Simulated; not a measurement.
# In2O2Y2, r2SCAN: a self-consistent calculation at fixed positions

Program: an electronic-structure code (development build), plane waves with its own PAW datasets. The cell is a known structure type with other elements put in, at an estimated volume. It was generated, and needn't be a real material.

## Input

Lengths are in Å, energies in eV and positions fractional. Keys for the starting density, mixing and convergence are left out.

```yaml
crystal:
  lattice:
    - [0.0, 4.021874, 0.0]
    - [4.021874, 0.0, 0.0]
    - [2.010937, 2.010937, -7.57789]
  atoms:
    - { symbol: In, position: [0.136, 0.136, 0.728] }
    - { symbol: In, position: [0.864, 0.864, 0.272] }
    - { symbol: O, position: [0.5, 0.0, 0.0] }
    - { symbol: O, position: [0.0, 0.5, 0.0] }
    - { symbol: "Y", position: [0.333, 0.333, 0.334] }
    - { symbol: "Y", position: [0.667, 0.667, 0.666] }
kpoints:
  mp_grid: { grid: [5, 5, 3], shift: [0.0, 0.0, 0.0] }
magnetization:
  spin_polarized: false
scf:
  occupations: { method: fermi_dirac }
  lower_state_search: "off"
hamiltonian:
  pseudopotentials: { kind: paw }
  xc: r2scan
basis:
  ecutwfc: 500
```

## Result

- Free energy: -20075.1453 eV per cell, -3345.8575 eV per atom (its zero depends on the PAW datasets)
- Energy extrapolated to zero smearing: -20075.0637 eV per cell
- Valence electrons: 60
- k-points at the start of the run: 24
- Spin: not polarised

Electrons near each atom are the smooth valence density's integral over a sphere (radii in Å: In 1.40, O 0.95, Y 1.40). The spheres may overlap, only waves up to 11 Å⁻¹ are summed, and the values aren't ionic charges.

| Atom | Electrons |
|---|---|
| In 1 | 11.56 |
| In 2 | 11.56 |
| O 3 | 5.33 |
| O 4 | 5.33 |
| Y 5 | 8.90 |
| Y 6 | 8.90 |

Long-wave Fourier components of the smooth valence density, as its integral over the cell times exp(-iG·r), in electrons:

| h k l | d, Å | Re | Im |
|---|---|---|---|
| 0 0 1 | 7.578 | -1.19 | 0.00 |
| 0 1 0 | 3.887 | 5.27 | 0.00 |
| 0 1 1 | 3.887 | 5.27 | 0.00 |
| 1 0 0 | 3.887 | 5.27 | 0.00 |
| 1 0 1 | 3.887 | 5.27 | 0.00 |
| 0 0 2 | 3.789 | -13.2 | 0.00 |
| 0 1 2 | 3.147 | -2.32 | 0.00 |
| 0 1 -1 | 3.147 | -2.32 | 0.00 |
| 1 0 2 | 3.147 | -2.32 | 0.00 |
| 1 0 -1 | 3.147 | -2.32 | 0.00 |
| 1 1 1 | 2.844 | 15.3 | 0.00 |
| 1 -1 0 | 2.844 | 15.3 | 0.00 |
| 1 1 0 | 2.663 | -14.4 | 0.00 |
| 1 1 2 | 2.663 | -14.4 | 0.00 |

This state isn't known to be the ground state.
